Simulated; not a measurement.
# Mg12Ce4, PBE: a self-consistent calculation at fixed positions

Program: an electronic-structure code (development build), plane waves with its own PAW datasets. The cell is a slab in vacuum. It was generated, and needn't be a real material.

## Input

Lengths are in Å, energies in eV and positions fractional. Keys for the starting density, mixing and convergence are left out.

```yaml
crystal:
  lattice:
    - [5.310359, 0.0, 0.0]
    - [2.682172, -4.553699, 0.0]
    - [0.0, 0.0, 33.13510855]
  atoms:
    - { symbol: Mg, position: [0.496909, 0.489595, 0.36163139] }
    - { symbol: Mg, position: [0.802302, 0.861638, 0.49466337] }
    - { symbol: Mg, position: [0.136358, 0.17257, 0.6089335] }
    - { symbol: Mg, position: [0.372342, 0.503276, 0.74347451] }
    - { symbol: Mg, position: [0.821578, 0.89066, 0.28770254] }
    - { symbol: Mg, position: [0.147854, 0.162609, 0.42591286] }
    - { symbol: Mg, position: [0.395688, 0.611236, 0.54872611] }
    - { symbol: Mg, position: [0.767869, 0.867432, 0.67938374] }
    - { symbol: Mg, position: [0.509202, 0.554851, 0.25652549] }
    - { symbol: Mg, position: [0.942126, 0.806768, 0.4024611] }
    - { symbol: Mg, position: [0.163911, 0.155628, 0.51926763] }
    - { symbol: Mg, position: [0.355625, 0.587632, 0.63115889] }
    - { symbol: Ce, position: [0.229891, 0.173488, 0.31830523] }
    - { symbol: Ce, position: [0.565968, 0.422907, 0.44211645] }
    - { symbol: Ce, position: [0.812019, 0.910213, 0.59119751] }
    - { symbol: Ce, position: [0.097907, 0.268901, 0.70018528] }
kpoints:
  mp_grid: { grid: [4, 4, 1], shift: [0.0, 0.5, 0.0] }
magnetization:
  spin_polarized: false
scf:
  occupations: { method: fermi_dirac }
  lower_state_search: "off"
hamiltonian:
  pseudopotentials: { kind: paw }
  xc: pbe
efield:
  axis: 3
  dipole_correction: true
  amplitude: -0.084
basis:
  ecutwfc: 420
```

## Result

- Free energy: -49380.7547 eV per cell, -3086.2972 eV per atom (its zero depends on the PAW datasets)
- Energy extrapolated to zero smearing: -49380.1061 eV per cell
- Valence electrons: 168
- k-points at the start of the run: 8
- Spin: not polarised

Electrons near each atom are the smooth valence density's integral over a sphere (radii in Å: Mg 1.40, Ce 1.40). The spheres may overlap, only waves up to 11 Å⁻¹ are summed, and the values aren't ionic charges.

| Atom | Electrons |
|---|---|
| Mg 1 | 9.02 |
| Mg 2 | 8.91 |
| Mg 3 | 9.11 |
| Mg 4 | 8.85 |
| Mg 5 | 8.91 |
| Mg 6 | 9.05 |
| Mg 7 | 8.98 |
| Mg 8 | 9.02 |
| Mg 9 | 8.74 |
| Mg 10 | 8.96 |
| Mg 11 | 8.89 |
| Mg 12 | 9.02 |
| Ce 13 | 9.31 |
| Ce 14 | 9.48 |
| Ce 15 | 9.46 |
| Ce 16 | 9.42 |

Long-wave Fourier components of the smooth valence density, as its integral over the cell times exp(-iG·r), in electrons:

| h k l | d, Å | Re | Im |
|---|---|---|---|
| 0 0 1 | 33.135 | -104 | 1.72 |
| 0 0 2 | 16.568 | -1.88 | -3.97 |
| 0 0 3 | 11.045 | 30.9 | 3.64 |
| 0 0 4 | 8.284 | 2.06 | 1.41 |
| 0 0 5 | 6.627 | -9.83 | -6.59 |
| 0 0 6 | 5.522 | -15.5 | 4.81 |
| 0 0 7 | 4.734 | 19.0 | 3.39 |
| 1 1 0 | 4.599 | 11.4 | 11.0 |
| 1 0 0 | 4.576 | -1.15 | -12.5 |
| 1 1 1 | 4.556 | -8.87 | -9.92 |
| 1 1 -1 | 4.556 | -1.83 | 2.66 |
| 0 1 0 | 4.554 | -2.14 | 2.68 |
| 1 0 1 | 4.533 | 5.06 | 14.3 |
| 1 0 -1 | 4.533 | -16.7 | 0.97 |

This state isn't known to be the ground state.
